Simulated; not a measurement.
# O3Cu2Sr, r2SCAN: a self-consistent calculation at fixed positions

Program: an electronic-structure code (development build), plane waves with its own PAW datasets. The cell is strained, with displaced atoms. It was generated, and needn't be a real material.

## Input

Lengths are in Å, energies in eV and positions fractional. Keys for the starting density, mixing and convergence are left out.

```yaml
crystal:
  lattice:
    - [3.866475, -0.105456, -0.058437]
    - [2.088323, -6.05567, -0.022198]
    - [0.051916, 0.004241, -3.485134]
  atoms:
    - { symbol: O, position: [0.495704, 0.980236, 0.011941] }
    - { symbol: Cu, position: [0.308963, 0.330747, 0.023599], spin: 1.0 }
    - { symbol: Cu, position: [0.653255, 0.675231, 0.991291], spin: -1.0 }
    - { symbol: O, position: [0.172306, 0.650363, 0.014822] }
    - { symbol: O, position: [0.848346, 0.328395, 0.984663] }
    - { symbol: Sr, position: [0.011977, 0.986079, 0.528814] }
kpoints:
  mp_grid: { grid: [5, 3, 5], shift: [0.0, 0.5, 0.0] }
magnetization:
  spin_polarized: true
scf:
  occupations: { method: methfessel_paxton, width: 0.0282 }
hamiltonian:
  pseudopotentials: { kind: paw }
  xc: r2scan
basis:
  ecutwfc: 500
```

## Result

- Free energy: -18524.0647 eV per cell, -3087.3441 eV per atom (its zero depends on the PAW datasets)
- Energy extrapolated to zero smearing: -18524.0647 eV per cell
- Valence electrons: 66
- k-points at the start of the run: 38
- Spin: collinear
- Total spin moment of the cell: about 0.5 μB

Electrons near each atom are the smooth valence density's integral over a sphere (radii in Å: O 0.95, Cu 1.40, Sr 1.40). The spheres may overlap, only waves up to 11 Å⁻¹ are summed, and the values aren't ionic charges. The spin moments are the program's own, from other spheres that don't overlap.

| Atom | Electrons | Spin moment, μB |
|---|---|---|
| O 1 | 5.72 | 0.00 |
| Cu 2 | 19.07 | 0.43 |
| Cu 3 | 19.16 | -0.14 |
| O 4 | 5.69 | 0.05 |
| O 5 | 5.69 | 0.10 |
| Sr 6 | 8.10 | 0.00 |

Long-wave Fourier components of the smooth valence density, as its integral over the cell times exp(-iG·r), in electrons:

| h k l | d, Å | Re | Im |
|---|---|---|---|
| 0 1 0 | 5.997 | -8.95 | 1.29 |
| 1 1 0 | 3.734 | -12.1 | -2.45 |
| 1 0 0 | 3.620 | -8.58 | -2.63 |
| 0 0 1 | 3.484 | 39.8 | -0.79 |
| 0 1 -1 | 3.017 | -16.4 | -1.00 |
| 0 1 1 | 3.008 | -20.1 | 1.43 |
| 0 2 0 | 2.998 | -11.0 | 2.06 |
| 1 2 0 | 2.854 | 19.4 | 0.92 |
| 1 -1 0 | 2.706 | 18.8 | 4.66 |
| 1 1 1 | 2.584 | -16.3 | -0.32 |
| 1 0 1 | 2.548 | -18.9 | -0.17 |
| 1 1 -1 | 2.512 | -21.4 | -4.06 |
| 1 0 -1 | 2.474 | -12.6 | -2.72 |
| 0 2 -1 | 2.277 | -18.0 | -0.41 |

This state isn't known to be the ground state.
